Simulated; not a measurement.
# Co2N4C2, PBE: a self-consistent calculation at fixed positions

Program: an electronic-structure code (development build), plane waves with its own PAW datasets. The cell is a known structure type with other elements put in, then strained and with its atoms displaced. It was generated, and needn't be a real material.

## Input

Lengths are in Å, energies in eV and positions fractional. Keys for the starting density, mixing and convergence are left out.

```yaml
crystal:
  lattice:
    - [1.688208, 2.877867, 0.012309]
    - [-1.618441, 2.837587, 0.002886]
    - [0.027098, 0.02523, 9.582171]
  atoms:
    - { symbol: Co, position: [0.973275, 0.017462, 0.504407] }
    - { symbol: Co, position: [0.99403, 0.0159, 0.994705] }
    - { symbol: "N", position: [0.651847, 0.69888, 0.38119] }
    - { symbol: "N", position: [0.291824, 0.35821, 0.875744] }
    - { symbol: "N", position: [0.645771, 0.622619, 0.131851] }
    - { symbol: "N", position: [0.343885, 0.372244, 0.615475] }
    - { symbol: C, position: [0.671053, 0.686102, 0.244029] }
    - { symbol: C, position: [0.36431, 0.333704, 0.742423] }
kpoints:
  mp_grid: { grid: [6, 6, 2], shift: [0.0, 0.0, 0.5] }
magnetization:
  spin_polarized: false
scf:
  occupations: { method: fermi_dirac }
  lower_state_search: "off"
hamiltonian:
  pseudopotentials: { kind: paw }
  xc: pbe
basis:
  ecutwfc: 420
```

## Result

- Free energy: -12284.9978 eV per cell, -1535.6247 eV per atom (its zero depends on the PAW datasets)
- Energy extrapolated to zero smearing: -12284.8820 eV per cell
- Valence electrons: 62
- k-points at the start of the run: 36
- Spin: not polarised

Electrons near each atom are the smooth valence density's integral over a sphere (radii in Å: Co 1.39, N 1.02, C 1.06). The spheres may overlap, only waves up to 11 Å⁻¹ are summed, and the values aren't ionic charges.

| Atom | Electrons |
|---|---|
| Co 1 | 16.37 |
| Co 2 | 16.25 |
| N 3 | 5.10 |
| N 4 | 5.14 |
| N 5 | 5.54 |
| N 6 | 5.31 |
| C 7 | 5.43 |
| C 8 | 5.04 |

Long-wave Fourier components of the smooth valence density, as the integral over the cell of the density times exp(-iG·r), in electrons:

| h k l | d, Å | Re | Im |
|---|---|---|---|
| 0 0 1 | 9.582 | -0.51 | 0.75 |
| 0 0 2 | 4.791 | 24.1 | -0.25 |
| 0 0 3 | 3.194 | -1.04 | 2.88 |
| 1 0 0 | 2.892 | 15.5 | 2.21 |
| 1 1 0 | 2.857 | 17.6 | 0.18 |
| 0 1 0 | 2.832 | 14.8 | -1.92 |
| 1 0 1 | 2.775 | 11.6 | -0.48 |
| 1 0 -1 | 2.763 | -9.63 | -3.13 |
| 1 1 1 | 2.742 | -10.9 | -1.31 |
| 1 1 -1 | 2.734 | 11.5 | -3.53 |
| 0 1 -1 | 2.717 | -10.8 | -0.52 |
| 0 1 1 | 2.714 | 9.70 | -0.41 |
| 1 0 2 | 2.484 | 24.5 | 3.04 |
| 1 0 -2 | 2.468 | 23.5 | 0.48 |

This state isn't known to be the ground state. Spin polarisation was switched off, and a magnetic state may lie much lower.
